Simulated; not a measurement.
# K2OsBr6, r2SCAN: a self-consistent calculation at fixed positions

Program: an electronic-structure code (development build), plane waves with its own PAW datasets. The cell matches entry 1011312 of the Crystallography Open Database, at 1.014 times its volume per atom.

## Input

Lengths are in Å, energies in eV and positions fractional. Keys for the starting density, mixing and convergence are left out.

```yaml
crystal:
  lattice:
    - [0.0, 5.17414, 5.17414]
    - [5.17414, 0.0, 5.17414]
    - [5.17414, 5.17414, 0.0]
  atoms:
    - { symbol: K, position: [0.25, 0.25, 0.25] }
    - { symbol: K, position: [0.75, 0.75, 0.75] }
    - { symbol: Os, position: [0.0, 0.0, 0.0] }
    - { symbol: Br, position: [0.756, 0.244, 0.244] }
    - { symbol: Br, position: [0.244, 0.756, 0.244] }
    - { symbol: Br, position: [0.244, 0.756, 0.756] }
    - { symbol: Br, position: [0.756, 0.244, 0.756] }
    - { symbol: Br, position: [0.244, 0.244, 0.756] }
    - { symbol: Br, position: [0.756, 0.756, 0.244] }
kpoints:
  mp_grid: { grid: [3, 3, 3], shift: [0.0, 0.0, 0.0] }
magnetization:
  spin_polarized: false
scf:
  occupations: { method: tetrahedron }
  lower_state_search: "off"
hamiltonian:
  pseudopotentials: { kind: paw }
  xc: r2scan
basis:
  ecutwfc: 500
```

## Result

- Free energy: -31248.7577 eV per cell, -3472.0842 eV per atom (its zero depends on the PAW datasets)
- Valence electrons: 76
- k-points at the start of the run: 4
- Spin: not polarised

Electrons near each atom are the smooth valence density's integral over a sphere (radii in Å: K 1.40, Os 1.40, Br 1.40). The spheres may overlap, only waves up to 11 Å⁻¹ are summed, and the values aren't ionic charges.

| Atom | Electrons |
|---|---|
| K 1 | 7.78 |
| K 2 | 7.78 |
| Os 3 | 14.63 |
| Br 4 | 6.10 |
| Br 5 | 6.10 |
| Br 6 | 6.10 |
| Br 7 | 6.10 |
| Br 8 | 6.10 |
| Br 9 | 6.10 |

Long-wave Fourier components of the smooth valence density, as its integral over the cell times exp(-iG·r), in electrons:

| h k l | d, Å | Re | Im |
|---|---|---|---|
| 0 0 1 | 5.975 | 14.8 | 0.00 |
| 0 1 0 | 5.975 | 14.8 | 0.00 |
| 1 0 0 | 5.975 | 14.8 | 0.00 |
| 1 1 1 | 5.975 | 14.8 | 0.00 |
| 0 1 1 | 5.174 | 9.29 | 0.00 |
| 1 0 1 | 5.174 | 9.29 | 0.00 |
| 1 1 0 | 5.174 | 9.29 | 0.00 |
| 0 1 -1 | 3.659 | 14.5 | 0.00 |
| 1 0 -1 | 3.659 | 14.5 | 0.00 |
| 1 1 2 | 3.659 | 14.5 | 0.00 |
| 1 2 1 | 3.659 | 14.5 | 0.00 |
| 1 -1 0 | 3.659 | 14.5 | 0.00 |
| 2 1 1 | 3.659 | 14.5 | 0.00 |
| 0 1 2 | 3.120 | 9.13 | 0.00 |

This state isn't known to be the ground state.
